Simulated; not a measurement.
# Nb2H4, PBE: a self-consistent calculation at fixed positions

Program: an electronic-structure code (development build), plane waves with its own PAW datasets. The cell is strained, with displaced atoms. It was generated, and needn't be a real material.

## Input

Lengths are in Å, energies in eV and positions fractional. Keys for the starting density, mixing and convergence are left out.

```yaml
crystal:
  lattice:
    - [-2.276585, 4.580448, 2.341991]
    - [2.286514, 0.0445, 2.262921]
    - [2.376789, 2.363214, -0.045775]
  atoms:
    - { symbol: Nb, position: [0.003902, 0.968724, 0.988761] }
    - { symbol: Nb, position: [0.529043, 0.574259, 0.934906] }
    - { symbol: H, position: [0.144469, 0.423197, 0.260044] }
    - { symbol: H, position: [0.604147, 0.846434, 0.264261] }
    - { symbol: H, position: [0.359024, 0.055684, 0.786256] }
    - { symbol: H, position: [0.87143, 0.628883, 0.697576] }
kpoints:
  mp_grid: { grid: [4, 7, 7], shift: [0.5, 0.0, 0.0] }
magnetization:
  spin_polarized: false
scf:
  occupations: { method: gaussian, width: 0.0166 }
  lower_state_search: "off"
hamiltonian:
  pseudopotentials: { kind: paw }
  xc: pbe
basis:
  ecutwfc: 420
```

## Result

- Free energy: -9168.6444 eV per cell, -1528.1074 eV per atom (its zero depends on the PAW datasets)
- Energy extrapolated to zero smearing: -9168.6440 eV per cell
- Valence electrons: 30
- k-points at the start of the run: 98
- Spin: not polarised

Electrons near each atom are the smooth valence density's integral over a sphere (radii in Å: Nb 1.40, H 0.66). The spheres may overlap, only waves up to 11 Å⁻¹ are summed, and the values aren't ionic charges.

| Atom | Electrons |
|---|---|
| Nb 1 | 11.43 |
| Nb 2 | 11.54 |
| H 3 | 0.73 |
| H 4 | 0.76 |
| H 5 | 0.76 |
| H 6 | 0.76 |

Long-wave Fourier components of the smooth valence density, as its integral over the cell times exp(-iG·r), in electrons:

| h k l | d, Å | Re | Im |
|---|---|---|---|
| 1 0 0 | 5.336 | 0.06 | 1.44 |
| 1 0 1 | 2.834 | -0.13 | -1.31 |
| 0 1 1 | 2.805 | 0.06 | 2.21 |
| 0 1 0 | 2.747 | 0.50 | 4.49 |
| 0 0 1 | 2.746 | 11.5 | 2.83 |
| 1 1 1 | 2.675 | 11.9 | -0.03 |
| 2 0 0 | 2.668 | 11.1 | -2.36 |
| 1 -1 0 | 2.608 | 10.7 | 0.37 |
| 1 -1 -1 | 2.326 | 7.31 | -1.95 |
| 2 0 1 | 2.314 | 7.49 | 0.19 |
| 1 1 0 | 2.304 | 6.50 | -2.32 |
| 1 0 -1 | 2.178 | 0.57 | 1.69 |
| 2 1 1 | 2.120 | 0.53 | 2.17 |
| 2 -1 0 | 2.077 | 0.03 | -1.20 |

This state isn't known to be the ground state.
